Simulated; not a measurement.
# N3W4, r2SCAN: a self-consistent calculation at fixed positions

Program: an electronic-structure code (development build), plane waves with its own PAW datasets. The cell is a crystal's, with a point defect. It was generated, and needn't be a real material.

## Input

Lengths are in Å, energies in eV and positions fractional. Keys for the starting density, mixing and convergence are left out.

```yaml
crystal:
  lattice:
    - [4.135127, 2.487764, -2.780432]
    - [-1.346905, 2.346439, 2.703653]
    - [1.370974, -2.447152, 2.805012]
  atoms:
    - { symbol: "N", position: [0.009164, 0.968291, 0.020187] }
    - { symbol: "N", position: [0.496464, 0.55439, 0.942407] }
    - { symbol: "N", position: [0.483304, 0.059802, 0.514958] }
    - { symbol: W, position: [0.203877, 0.603504, 0.100153] }
    - { symbol: W, position: [0.177594, 0.134802, 0.595395] }
    - { symbol: W, position: [0.663671, 0.087997, 0.097098] }
    - { symbol: W, position: [0.651179, 0.59998, 0.563376] }
kpoints:
  mp_grid: { grid: [4, 5, 5], shift: [0.5, 0.0, 0.5] }
magnetization:
  spin_polarized: false
scf:
  occupations: { method: gaussian, width: 0.0482 }
  lower_state_search: "off"
hamiltonian:
  pseudopotentials: { kind: paw }
  xc: r2scan
total_charge: 1
basis:
  ecutwfc: 500
```

## Result

- Free energy: -42764.2389 eV per cell, -6109.1770 eV per atom (its zero depends on the PAW datasets)
- Energy extrapolated to zero smearing: -42764.2377 eV per cell
- Valence electrons: 70
- k-points at the start of the run: 50
- Spin: not polarised

Electrons near each atom are the smooth valence density's integral over a sphere (radii in Å: N 1.02, W 1.40). The spheres may overlap, only waves up to 11 Å⁻¹ are summed, and the values aren't ionic charges.

| Atom | Electrons |
|---|---|
| N 1 | 5.13 |
| N 2 | 5.46 |
| N 3 | 5.36 |
| W 4 | 13.23 |
| W 5 | 13.22 |
| W 6 | 13.12 |
| W 7 | 13.34 |

Long-wave Fourier components of the smooth valence density, as its integral over the cell times exp(-iG·r), in electrons:

| h k l | d, Å | Re | Im |
|---|---|---|---|
| 1 0 0 | 4.810 | -8.14 | -2.81 |
| 1 0 -1 | 3.691 | 2.67 | 0.23 |
| 0 0 1 | 3.643 | 2.36 | -0.66 |
| 0 1 0 | 3.558 | 2.71 | -0.04 |
| 1 -1 0 | 3.550 | 5.57 | 2.79 |
| 0 1 -1 | 2.754 | -2.34 | 4.62 |
| 1 -1 -1 | 2.753 | -17.5 | -2.26 |
| 2 0 -1 | 2.516 | 1.42 | -1.37 |
| 1 0 1 | 2.471 | 3.52 | -1.17 |
| 1 1 0 | 2.461 | 2.54 | 0.29 |
| 2 -1 0 | 2.453 | 4.01 | -0.82 |
| 1 1 -1 | 2.405 | -0.35 | 18.5 |
| 2 0 0 | 2.405 | -4.16 | -16.7 |
| 2 -1 -1 | 2.400 | -0.55 | -1.61 |

This state isn't known to be the ground state.
